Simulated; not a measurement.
# FeF6Rb2K, B3LYP: a self-consistent calculation at fixed positions

Program: an electronic-structure code (development build), plane waves with its own PAW datasets. The cell matches entry 1518173 of the Crystallography Open Database, at 0.998 times its volume per atom.

## Input

Lengths are in Å, energies in eV and positions fractional. Keys for the starting density, mixing and convergence are left out.

```yaml
crystal:
  lattice:
    - [0.0, 4.431876, 4.431876]
    - [4.431876, 0.0, 4.431876]
    - [4.431876, 4.431876, 0.0]
  atoms:
    - { symbol: Fe, position: [0.0, 0.0, 0.0] }
    - { symbol: F, position: [0.7843, 0.2157, 0.2157] }
    - { symbol: F, position: [0.2157, 0.7843, 0.2157] }
    - { symbol: F, position: [0.2157, 0.7843, 0.7843] }
    - { symbol: F, position: [0.7843, 0.2157, 0.7843] }
    - { symbol: F, position: [0.2157, 0.2157, 0.7843] }
    - { symbol: F, position: [0.7843, 0.7843, 0.2157] }
    - { symbol: Rb, position: [0.25, 0.25, 0.25] }
    - { symbol: Rb, position: [0.75, 0.75, 0.75] }
    - { symbol: K, position: [0.5, 0.5, 0.5] }
kpoints:
  mp_grid: { grid: [2, 2, 2], shift: [0, 0, 0] }
magnetization:
  spin_polarized: false
scf:
  occupations: { method: cold, width: 0.011 }
hamiltonian:
  pseudopotentials: { kind: paw }
  xc: b3lyp
basis:
  ecutwfc: 420
```

## Result

The hybrid ran on the mesh above. Its free energy and density were then corrected to a 4×4×4 mesh, by adding the change that a BLYP run showed between the two meshes.

- Free energy: -17461.8608 eV per cell, -1746.1861 eV per atom (its zero depends on the PAW datasets)
- Valence electrons: 85
- k-points at the start of the run: 3
- Spin: not polarised

Electrons near each atom are the smooth valence density's integral over a sphere (radii in Å: Fe 1.40, F 0.96, Rb 1.40, K 1.40). The spheres may overlap, only waves up to 11 Å⁻¹ are summed, and the values aren't ionic charges.

| Atom | Electrons |
|---|---|
| Fe 1 | 16.45 |
| F 2 | 6.73 |
| F 3 | 6.73 |
| F 4 | 6.73 |
| F 5 | 6.73 |
| F 6 | 6.73 |
| F 7 | 6.73 |
| Rb 8 | 7.43 |
| Rb 9 | 7.43 |
| K 10 | 7.92 |

Long-wave Fourier components of the smooth valence density, as its integral over the cell times exp(-iG·r), in electrons:

| h k l | d, Å | Re | Im |
|---|---|---|---|
| 0 0 1 | 5.117 | 15.1 | 0.00 |
| 0 1 0 | 5.117 | 15.1 | 0.00 |
| 1 0 0 | 5.117 | 15.1 | 0.00 |
| 1 1 1 | 5.117 | 15.1 | 0.00 |
| 0 1 1 | 4.432 | 21.7 | 0.00 |
| 1 0 1 | 4.432 | 21.7 | 0.00 |
| 1 1 0 | 4.432 | 21.7 | 0.00 |
| 0 1 -1 | 3.134 | 16.2 | 0.00 |
| 1 0 -1 | 3.134 | 16.2 | 0.00 |
| 1 1 2 | 3.134 | 16.2 | 0.00 |
| 1 2 1 | 3.134 | 16.2 | 0.00 |
| 1 -1 0 | 3.134 | 16.2 | 0.00 |
| 2 1 1 | 3.134 | 16.2 | 0.00 |
| 0 1 2 | 2.672 | 4.11 | 0.00 |

This state isn't known to be the ground state.
